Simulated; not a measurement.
# VLu3N, PBE0: a self-consistent calculation at fixed positions

Program: an electronic-structure code (development build), plane waves with its own PAW datasets. The cell is a known structure type with other elements put in, at an estimated volume. It was generated, and needn't be a real material.

## Input

Lengths are in Å, energies in eV and positions fractional. Keys for the starting density, mixing and convergence are left out.

```yaml
crystal:
  lattice:
    - [4.516274, 0.0, 0.0]
    - [0.0, 4.516274, 0.0]
    - [0.0, 0.0, 4.516274]
  atoms:
    - { symbol: V, position: [0.0, 0.0, 0.0] }
    - { symbol: Lu, position: [0.5, 0.5, 0.0] }
    - { symbol: Lu, position: [0.0, 0.5, 0.5] }
    - { symbol: Lu, position: [0.5, 0.0, 0.5] }
    - { symbol: "N", position: [0.5, 0.5, 0.5] }
kpoints:
  mp_grid: { grid: [2, 2, 2], shift: [0, 0, 0] }
magnetization:
  spin_polarized: false
scf:
  occupations: { method: fermi_dirac }
hamiltonian:
  pseudopotentials: { kind: paw }
  xc: pbe0
basis:
  ecutwfc: 420
```

## Result

The hybrid ran on the mesh above. Its free energy and density were then corrected to a 4×4×4 mesh, by adding the change that a PBE run showed between the two meshes.

- Free energy: -47485.8871 eV per cell, -9497.1774 eV per atom (its zero depends on the PAW datasets)
- Valence electrons: 93
- k-points at the start of the run: 4
- Spin: not polarised

Electrons near each atom are the smooth valence density's integral over a sphere (radii in Å: V 1.40, Lu 1.40, N 1.02). The spheres may overlap, only waves up to 11 Å⁻¹ are summed, and the values aren't ionic charges.

| Atom | Electrons |
|---|---|
| V 1 | 11.90 |
| Lu 2 | 23.16 |
| Lu 3 | 23.16 |
| Lu 4 | 23.16 |
| N 5 | 5.12 |

Long-wave Fourier components of the smooth valence density, as its integral over the cell times exp(-iG·r), in electrons:

| h k l | d, Å | Re | Im |
|---|---|---|---|
| 0 0 1 | 4.516 | -14.5 | 0.00 |
| 0 1 0 | 4.516 | -14.5 | 0.00 |
| 1 0 0 | 4.516 | -14.5 | 0.00 |
| 0 1 1 | 3.193 | -5.51 | 0.00 |
| 0 1 -1 | 3.193 | -5.51 | 0.00 |
| 1 0 1 | 3.193 | -5.51 | 0.00 |
| 1 0 -1 | 3.193 | -5.51 | 0.00 |
| 1 1 0 | 3.193 | -5.51 | 0.00 |
| 1 -1 0 | 3.193 | -5.51 | 0.00 |
| 1 1 1 | 2.607 | 51.4 | 0.00 |
| 1 1 -1 | 2.607 | 51.4 | 0.00 |
| 1 -1 1 | 2.607 | 51.4 | 0.00 |
| 1 -1 -1 | 2.607 | 51.4 | 0.00 |
| 0 0 2 | 2.258 | 51.4 | 0.00 |

This state isn't known to be the ground state.
